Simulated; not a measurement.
# CsIO3, a composed functional: a self-consistent calculation at fixed positions

Program: an electronic-structure code (development build), plane waves with its own PAW datasets. The cell is a slab in vacuum. It was generated, and needn't be a real material.

## Input

Lengths are in Å, energies in eV and positions fractional. Keys for the starting density, mixing and convergence are left out.

```yaml
crystal:
  lattice:
    - [4.427075, 0.0, 0.0]
    - [0.025362, 4.344994, 0.0]
    - [0.0, 0.0, 19.82449771]
  atoms:
    - { symbol: Cs, position: [0.317786, 0.305915, 0.54965042] }
    - { symbol: I, position: [0.792943, 0.798249, 0.42876244] }
    - { symbol: O, position: [0.383803, 0.809114, 0.43300859] }
    - { symbol: O, position: [0.796929, 0.39524, 0.43073278] }
    - { symbol: O, position: [0.8185, 0.764472, 0.57123756] }
kpoints:
  mp_grid: { grid: [4, 4, 1], shift: [0.5, 0.0, 0.0] }
magnetization:
  spin_polarized: false
scf:
  occupations: { method: fermi_dirac, width: 0.0245 }
  lower_state_search: "off"
hamiltonian:
  pseudopotentials: { kind: paw }
  xc: { exchange: pbe, correlation: none }
efield:
  axis: 3
  dipole_correction: true
  amplitude: 0.258
basis:
  ecutwfc: 420
```

## Result

- Free energy: -14698.0690 eV per cell, -2939.6138 eV per atom (its zero depends on the PAW datasets)
- Energy extrapolated to zero smearing: -14698.0586 eV per cell
- Valence electrons: 44
- k-points at the start of the run: 8
- Spin: not polarised

Electrons near each atom are the smooth valence density's integral over a sphere (radii in Å: Cs 1.40, I 1.40, O 0.95). The spheres may overlap, only waves up to 11 Å⁻¹ are summed, and the values aren't ionic charges.

| Atom | Electrons |
|---|---|
| Cs 1 | 6.68 |
| I 2 | 15.70 |
| O 3 | 5.70 |
| O 4 | 5.77 |
| O 5 | 5.29 |

Long-wave Fourier components of the smooth valence density, as its integral over the cell times exp(-iG·r), in electrons:

| h k l | d, Å | Re | Im |
|---|---|---|---|
| 0 0 1 | 19.825 | -39.6 | -6.93 |
| 0 0 2 | 9.912 | 27.8 | 12.0 |
| 0 0 3 | 6.608 | -12.0 | -14.1 |
| 0 0 4 | 4.956 | -3.87 | 12.9 |
| 1 0 0 | 4.427 | 1.05 | 13.8 |
| 0 1 0 | 4.345 | 0.25 | 14.1 |
| 1 0 1 | 4.321 | 4.36 | -12.3 |
| 1 0 -1 | 4.321 | -5.98 | -12.0 |
| 0 1 1 | 4.244 | 4.73 | -13.4 |
| 0 1 -1 | 4.244 | -5.00 | -11.5 |
| 1 0 2 | 4.042 | -8.87 | 7.78 |
| 1 0 -2 | 4.042 | 9.22 | 7.35 |
| 0 1 2 | 3.979 | -8.69 | 9.54 |
| 0 1 -2 | 3.979 | 8.40 | 6.31 |

This state isn't known to be the ground state.
